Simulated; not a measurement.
# LiO4H4, PBE: a self-consistent calculation at fixed positions

Program: an electronic-structure code (development build), plane waves with its own PAW datasets. The system is an isolated atom, molecule or cluster in a periodic box.

## Input

Lengths are in Å, energies in eV and positions fractional. Keys for the starting density, mixing and convergence are left out.

```yaml
crystal:
  lattice:
    - [10.981227, 0.0, 0.0]
    - [0.0, 10.560774, 0.0]
    - [0.0, 0.0, 11.618541]
  atoms:
    - { symbol: Li, position: [0.520858229, 0.53068071, 0.476641227], spin: 1.0 }
    - { symbol: O, position: [0.405577636, 0.643972571, 0.414713936], spin: 0.0 }
    - { symbol: H, position: [0.329451548, 0.607230309, 0.381973529], spin: 0.0 }
    - { symbol: O, position: [0.541914646, 0.559638454, 0.636261815], spin: 0.0 }
    - { symbol: H, position: [0.463234151, 0.555577863, 0.680430299], spin: 0.0 }
    - { symbol: O, position: [0.670548452, 0.554245387, 0.400414428], spin: 0.0 }
    - { symbol: H, position: [0.663710585, 0.537534347, 0.319569701], spin: 0.0 }
    - { symbol: O, position: [0.459949108, 0.366738362, 0.45482785], spin: 0.0 }
    - { symbol: H, position: [0.378892375, 0.356027429, 0.412713684], spin: 0.0 }
kpoints:
  mp_grid: { grid: [1, 1, 1], shift: [0.0, 0.0, 0.0] }
magnetization:
  spin_polarized: true
scf:
  occupations: { method: gaussian, width: 0.062 }
hamiltonian:
  pseudopotentials: { kind: paw }
  xc: pbe
basis:
  ecutwfc: 420
```

## Result

- Free energy: -2530.9146 eV per cell, -281.2127 eV per atom (its zero depends on the PAW datasets)
- Energy extrapolated to zero smearing: -2530.9120 eV per cell
- Valence electrons: 31
- k-points at the start of the run: 1
- Spin: collinear
- Total spin moment of the cell: about 3.0 μB

Electrons near each atom are the smooth valence density's integral over a sphere (radii in Å: Li 1.40, O 0.95, H 0.66). The spheres may overlap, only waves up to 11 Å⁻¹ are summed, and the values aren't ionic charges. The spin moments are the program's own, from other spheres that don't overlap.

| Atom | Electrons | Spin moment, μB |
|---|---|---|
| Li 1 | 4.11 | -0.01 |
| O 2 | 5.57 | 0.25 |
| H 3 | 0.98 | 0.00 |
| O 4 | 5.54 | 0.28 |
| H 5 | 0.96 | 0.00 |
| O 6 | 5.59 | 0.24 |
| H 7 | 1.08 | 0.00 |
| O 8 | 5.55 | 0.27 |
| H 9 | 0.92 | 0.00 |

Long-wave Fourier components of the smooth valence density, as its integral over the cell times exp(-iG·r), in electrons:

| h k l | d, Å | Re | Im |
|---|---|---|---|
| 0 0 1 | 11.618 | -24.6 | -5.09 |
| 1 0 0 | 10.981 | -24.5 | 1.68 |
| 0 1 0 | 10.561 | -24.3 | 5.37 |
| 1 0 1 | 7.981 | 19.4 | 1.48 |
| 1 0 -1 | 7.981 | 19.8 | -2.66 |
| 0 1 1 | 7.815 | 19.7 | -0.25 |
| 0 1 -1 | 7.815 | 18.3 | -6.40 |
| 1 1 0 | 7.612 | 18.0 | -6.55 |
| 1 -1 0 | 7.612 | 19.9 | -0.07 |
| 1 1 1 | 6.367 | -14.5 | 2.84 |
| 1 1 -1 | 6.367 | -13.9 | 4.72 |
| 1 -1 1 | 6.367 | -16.6 | 0.07 |
| 1 -1 -1 | 6.367 | -14.6 | 0.60 |
| 0 0 2 | 5.809 | 10.4 | 9.90 |

This state isn't known to be the ground state.
